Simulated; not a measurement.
# Mn2Sb2, LDA: a self-consistent calculation at fixed positions

Program: an electronic-structure code (development build), plane waves with its own PAW datasets. The cell matches entry 9008900 of the Crystallography Open Database, at 0.979 times its volume per atom.

## Input

Lengths are in Å, energies in eV and positions fractional. Keys for the starting density, mixing and convergence are left out.

```yaml
crystal:
  lattice:
    - [4.09157239, 0.0, 0.0]
    - [-2.04578619, 3.543401, 0.0]
    - [0.0, 0.0, 5.74409094]
  atoms:
    - { symbol: Mn, position: [0.0, 0.0, 0.0], spin: 4.5, spin_axis: [-0.47499, 0.71787, -0.50896] }
    - { symbol: Mn, position: [0.0, 0.0, 0.5], spin: 4.5, spin_axis: [-0.9538, 0.16249, -0.25272] }
    - { symbol: Sb, position: [0.33333, 0.66667, 0.25] }
    - { symbol: Sb, position: [0.66666, 0.33333, 0.75] }
kpoints:
  mp_grid: { grid: [5, 5, 3], shift: [0.0, 0.0, 0.5] }
magnetization:
  noncollinear: true
  spin_orbit: false
scf:
  occupations: { method: fermi_dirac }
hamiltonian:
  pseudopotentials: { kind: paw }
  xc: lda
basis:
  ecutwfc: 420
```

## Result

- Free energy: -20353.4442 eV per cell, -5088.3610 eV per atom (its zero depends on the PAW datasets)
- Energy extrapolated to zero smearing: -20353.3988 eV per cell
- Valence electrons: 60
- k-points at the start of the run: 10
- Spin: spinor wavefunctions
- Total spin moment of the cell: about (-4.8, 3.0, -2.6) μB

Electrons near each atom are the smooth valence density's integral over a sphere (radii in Å: Mn 1.40, Sb 1.40). The spheres may overlap, only waves up to 11 Å⁻¹ are summed, and the values aren't ionic charges. The spin moments are the program's own, under a smooth weight round each atom that overlaps its neighbours', so an atom can show some of a neighbour's spin and they needn't add up to the total.

| Atom | Electrons | Spin moment (x, y, z), μB |
|---|---|---|
| Mn 1 | 14.33 | -2.27, 1.40, -1.21 |
| Mn 2 | 14.33 | -2.28, 1.40, -1.21 |
| Sb 3 | 13.21 | 0.04, -0.03, 0.02 |
| Sb 4 | 13.21 | 0.04, -0.03, 0.02 |

Long-wave Fourier components of the smooth valence density, as its integral over the cell times exp(-iG·r), in electrons:

| h k l | d, Å | Re | Im |
|---|---|---|---|
| 0 1 0 | 3.543 | 12.7 | 0.00 |
| 1 0 0 | 3.543 | 12.7 | 0.00 |
| 1 -1 0 | 3.543 | 12.7 | 0.00 |
| 0 1 1 | 3.016 | 15.4 | 0.00 |
| 0 1 -1 | 3.016 | -15.4 | 0.00 |
| 1 0 1 | 3.016 | -15.4 | 0.00 |
| 1 0 -1 | 3.016 | 15.4 | 0.00 |
| 1 -1 1 | 3.016 | 15.4 | 0.00 |
| 1 -1 -1 | 3.016 | -15.4 | 0.00 |
| 0 0 2 | 2.872 | 2.98 | 0.00 |
| 0 1 2 | 2.231 | 23.2 | 0.00 |
| 0 1 -2 | 2.231 | 23.2 | 0.00 |
| 1 0 2 | 2.231 | 23.2 | 0.00 |
| 1 0 -2 | 2.231 | 23.2 | 0.00 |

This state isn't known to be the ground state.
